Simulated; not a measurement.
# Nd6P12Ni12, a composed functional: a self-consistent calculation at fixed positions

Program: an electronic-structure code (development build), plane waves with its own PAW datasets. The cell is a slab in vacuum. It was generated, and needn't be a real material.

## Input

Lengths are in Å, energies in eV and positions fractional. Keys for the starting density, mixing and convergence are left out.

```yaml
crystal:
  lattice:
    - [5.62622, 0.0, 0.0]
    - [1.439181, 3.797724, 0.0]
    - [0.0, 0.0, 38.72558665]
  atoms:
    - { symbol: Nd, position: [0.279089, 0.857064, 0.29432416] }
    - { symbol: Nd, position: [0.59239, 0.659861, 0.38795391] }
    - { symbol: Nd, position: [0.910308, 0.565429, 0.48360949] }
    - { symbol: Nd, position: [0.220327, 0.381303, 0.58374269] }
    - { symbol: Nd, position: [0.529194, 0.290742, 0.6803229] }
    - { symbol: Nd, position: [0.864203, 0.058657, 0.78050688] }
    - { symbol: P, position: [0.304837, 0.390354, 0.23480781] }
    - { symbol: P, position: [0.629505, 0.178305, 0.32713398] }
    - { symbol: P, position: [0.975248, 0.976112, 0.42538534] }
    - { symbol: P, position: [0.267354, 0.864405, 0.51876271] }
    - { symbol: P, position: [0.602595, 0.693631, 0.62110591] }
    - { symbol: P, position: [0.901434, 0.567593, 0.70993215] }
    - { symbol: P, position: [0.921574, 0.544409, 0.25304644] }
    - { symbol: P, position: [0.223724, 0.368097, 0.35251269] }
    - { symbol: P, position: [0.552877, 0.230667, 0.44879808] }
    - { symbol: P, position: [0.865284, 0.062377, 0.54465375] }
    - { symbol: P, position: [0.162499, 0.929192, 0.63903077] }
    - { symbol: P, position: [0.468596, 0.77395, 0.73514488] }
    - { symbol: Ni, position: [0.578525, 0.686223, 0.21949312] }
    - { symbol: Ni, position: [0.836571, 0.580183, 0.31739282] }
    - { symbol: Ni, position: [0.117411, 0.490648, 0.41632628] }
    - { symbol: Ni, position: [0.484513, 0.227901, 0.50748303] }
    - { symbol: Ni, position: [0.803216, 0.068744, 0.60373052] }
    - { symbol: Ni, position: [0.094148, 0.988954, 0.69737164] }
    - { symbol: Ni, position: [0.68496, 0.217316, 0.26762824] }
    - { symbol: Ni, position: [0.003809, 0.017394, 0.36378782] }
    - { symbol: Ni, position: [0.332167, 0.820091, 0.46033317] }
    - { symbol: Ni, position: [0.639568, 0.712619, 0.55585233] }
    - { symbol: Ni, position: [0.954566, 0.504293, 0.64967989] }
    - { symbol: Ni, position: [0.267659, 0.387379, 0.7463897] }
kpoints:
  mp_grid: { grid: [4, 5, 1], shift: [0.0, 0.0, 0.0] }
magnetization:
  spin_polarized: false
scf:
  occupations: { method: gaussian, width: 0.026 }
  lower_state_search: "off"
hamiltonian:
  pseudopotentials: { kind: paw }
  xc: { exchange: rpw86, correlation: pbe }
efield:
  axis: 3
  dipole_correction: true
basis:
  ecutwfc: 420
```

## Result

- Free energy: -123981.9610 eV per cell, -4132.7320 eV per atom (its zero depends on the PAW datasets)
- Energy extrapolated to zero smearing: -123981.9300 eV per cell
- Valence electrons: 360
- k-points at the start of the run: 11
- Spin: not polarised

Electrons near each atom are the smooth valence density's integral over a sphere (radii in Å: Nd 1.40, P 1.39, Ni 1.38). The spheres may overlap, only waves up to 11 Å⁻¹ are summed, and the values aren't ionic charges.

| Atom | Electrons |
|---|---|
| Nd 1 | 11.55 |
| Nd 2 | 11.56 |
| Nd 3 | 11.59 |
| Nd 4 | 11.56 |
| Nd 5 | 11.60 |
| Nd 6 | 11.43 |
| P 7 | 4.65 |
| P 8 | 4.84 |
| P 9 | 5.45 |
| P 10 | 4.82 |
| P 11 | 4.88 |
| P 12 | 4.77 |
| P 13 | 4.86 |
| P 14 | 4.79 |
| P 15 | 4.76 |
| P 16 | 4.80 |
| P 17 | 4.87 |
| P 18 | 4.65 |
| Ni 19 | 17.43 |
| Ni 20 | 17.77 |
| Ni 21 | 18.16 |
| Ni 22 | 17.82 |
| Ni 23 | 17.88 |
| Ni 24 | 17.90 |
| Ni 25 | 17.80 |
| Ni 26 | 17.81 |
| Ni 27 | 17.90 |
| Ni 28 | 17.73 |
| Ni 29 | 18.06 |
| Ni 30 | 17.68 |

Long-wave Fourier components of the smooth valence density, as its integral over the cell times exp(-iG·r), in electrons:

| h k l | d, Å | Re | Im |
|---|---|---|---|
| 0 0 1 | 38.726 | -193 | -5.20 |
| 0 0 2 | 19.363 | -43.5 | -2.52 |
| 0 0 3 | 12.909 | 46.8 | 4.85 |
| 0 0 4 | 9.681 | 35.4 | 5.79 |
| 0 0 5 | 7.745 | -12.3 | -7.81 |
| 0 0 6 | 6.454 | -22.3 | -0.06 |
| 0 0 7 | 5.532 | -3.95 | -2.42 |
| 1 0 0 | 5.261 | 11.3 | 15.7 |
| 1 0 1 | 5.213 | 12.2 | 20.4 |
| 1 0 -1 | 5.213 | -30.1 | -24.4 |
| 1 0 2 | 5.077 | 0.10 | 0.28 |
| 1 0 -2 | 5.077 | -29.7 | -24.9 |
| 1 0 3 | 4.872 | -6.55 | -23.3 |
| 1 0 -3 | 4.872 | 114 | 42.6 |

This state isn't known to be the ground state.
